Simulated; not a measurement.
# As2Ge2, HSE06: a self-consistent calculation at fixed positions

Program: an electronic-structure code (development build), plane waves with its own PAW datasets. The cell is strained, with displaced atoms. It was generated, and needn't be a real material.

## Input

Lengths are in Å, energies in eV and positions fractional. Keys for the starting density, mixing and convergence are left out.

```yaml
crystal:
  lattice:
    - [-1.806287, 5.579659, 2.815553]
    - [3.858554, 0.070654, 0.021669]
    - [1.947595, 1.933215, -2.86567]
  atoms:
    - { symbol: As, position: [0.208211, 0.404126, 0.375673] }
    - { symbol: As, position: [0.717205, 0.382511, 0.923481] }
    - { symbol: Ge, position: [0.990217, 0.952248, 0.026751] }
    - { symbol: Ge, position: [0.531016, 0.014193, 0.48949] }
kpoints:
  mp_grid: { grid: [2, 4, 3], shift: [0, 0, 0] }
magnetization:
  spin_polarized: false
scf:
  occupations: { method: methfessel_paxton, width: 0.088 }
hamiltonian:
  pseudopotentials: { kind: paw }
  xc: hse06
basis:
  ecutwfc: 420
```

## Result

The hybrid ran on the mesh above. Its free energy and density were then corrected to a 3×6×5 mesh, by adding the change that a PBE run showed between the two meshes.

- Free energy: -18304.9550 eV per cell, -4576.2388 eV per atom (its zero depends on the PAW datasets)
- Valence electrons: 58
- k-points at the start of the run: 14
- Spin: not polarised

Electrons near each atom are the smooth valence density's integral over a sphere (radii in Å: As 1.40, Ge 1.40). The spheres may overlap, only waves up to 11 Å⁻¹ are summed, and the values aren't ionic charges.

| Atom | Electrons |
|---|---|
| As 1 | 13.94 |
| As 2 | 14.29 |
| Ge 3 | 12.84 |
| Ge 4 | 12.97 |

Long-wave Fourier components of the smooth valence density, as its integral over the cell times exp(-iG·r), in electrons:

| h k l | d, Å | Re | Im |
|---|---|---|---|
| 1 0 0 | 6.240 | 0.95 | 3.35 |
| 0 0 1 | 3.423 | 1.82 | -4.99 |
| 0 1 1 | 3.329 | -1.80 | 2.02 |
| 1 -1 0 | 3.256 | -2.08 | -0.46 |
| 0 1 0 | 3.217 | 3.08 | -10.9 |
| 1 -1 -1 | 3.181 | 1.47 | -12.4 |
| 1 0 1 | 3.160 | 4.12 | 10.9 |
| 2 0 0 | 3.120 | 0.53 | -11.8 |
| 1 0 -1 | 2.864 | 25.6 | 17.6 |
| 1 1 1 | 2.741 | 36.6 | -0.89 |
| 2 -1 0 | 2.641 | 35.1 | -7.86 |
| 1 1 0 | 2.579 | 0.25 | 6.10 |
| 2 -1 -1 | 2.510 | 0.93 | 3.28 |
| 2 0 1 | 2.452 | -2.78 | 3.93 |

This state isn't known to be the ground state.
